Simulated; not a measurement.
# Zn2CuAs2O8, a composed functional: a self-consistent calculation at fixed positions

Program: an electronic-structure code (development build), plane waves with its own PAW datasets. The cell is disordered. It was generated, and needn't be a real material.

## Input

Lengths are in Å, energies in eV and positions fractional. Keys for the starting density, mixing and convergence are left out.

```yaml
crystal:
  lattice:
    - [5.278289, -1.252356, -0.930165]
    - [-1.212037, 5.676997, -1.839659]
    - [1.470805, 0.719653, 5.405064]
  atoms:
    - { symbol: Zn, position: [0.111086, 0.139713, 0.898968] }
    - { symbol: Zn, position: [0.883049, 0.742308, 0.069541] }
    - { symbol: Cu, position: [0.207222, 0.708062, 0.655419] }
    - { symbol: As, position: [0.407284, 0.52918, 0.205319] }
    - { symbol: As, position: [0.34489, 0.19629, 0.468254] }
    - { symbol: O, position: [0.519213, 0.543914, 0.786241] }
    - { symbol: O, position: [0.79645, 0.361384, 0.636005] }
    - { symbol: O, position: [0.636471, 0.925779, 0.878935] }
    - { symbol: O, position: [0.897578, 0.07039, 0.529599] }
    - { symbol: O, position: [0.674125, 0.152342, 0.197739] }
    - { symbol: O, position: [0.343042, 0.885894, 0.114193] }
    - { symbol: O, position: [0.553636, 0.919149, 0.406599] }
    - { symbol: O, position: [0.964309, 0.42625, 0.16965] }
kpoints:
  mp_grid: { grid: [4, 3, 3], shift: [0.5, 0.0, 0.0] }
magnetization:
  spin_polarized: false
scf:
  occupations: { method: fermi_dirac }
  lower_state_search: "off"
hamiltonian:
  pseudopotentials: { kind: paw }
  xc:
    exchange: { pbe: { weight: 1.0, kappa: 0.818, mu: 0.2069 } }
    correlation: lda
basis:
  ecutwfc: 420
```

## Result

- Free energy: -27686.2142 eV per cell, -2129.7088 eV per atom (its zero depends on the PAW datasets)
- Energy extrapolated to zero smearing: -27686.0807 eV per cell
- Valence electrons: 121
- k-points at the start of the run: 18
- Spin: not polarised

Electrons near each atom are the smooth valence density's integral over a sphere (radii in Å: Zn 1.40, Cu 1.40, As 1.40, O 0.95). The spheres may overlap, only waves up to 11 Å⁻¹ are summed, and the values aren't ionic charges.

| Atom | Electrons |
|---|---|
| Zn 1 | 10.96 |
| Zn 2 | 10.89 |
| Cu 3 | 17.96 |
| As 4 | 13.71 |
| As 5 | 13.60 |
| O 6 | 5.37 |
| O 7 | 5.27 |
| O 8 | 5.28 |
| O 9 | 5.33 |
| O 10 | 5.28 |
| O 11 | 5.38 |
| O 12 | 5.37 |
| O 13 | 5.38 |

Long-wave Fourier components of the smooth valence density, as its integral over the cell times exp(-iG·r), in electrons:

| h k l | d, Å | Re | Im |
|---|---|---|---|
| 0 1 0 | 5.566 | 1.32 | 5.98 |
| 0 0 1 | 5.505 | -0.58 | -1.04 |
| 1 0 0 | 5.151 | -5.84 | -17.1 |
| 1 -1 0 | 4.678 | -1.77 | 5.56 |
| 0 1 -1 | 4.419 | 4.29 | 6.49 |
| 1 -1 1 | 3.890 | 14.8 | -1.50 |
| 1 0 -1 | 3.801 | 1.44 | -0.95 |
| 1 0 1 | 3.722 | 15.3 | 23.0 |
| 0 1 1 | 3.550 | -8.47 | 12.6 |
| 1 -1 -1 | 3.310 | 11.8 | 7.55 |
| 1 1 0 | 3.257 | 8.01 | 4.55 |
| 1 1 -1 | 2.992 | -11.8 | -20.1 |
| 1 -2 0 | 2.908 | 1.54 | 15.9 |
| 1 -2 1 | 2.833 | -46.2 | -1.71 |

This state isn't known to be the ground state.
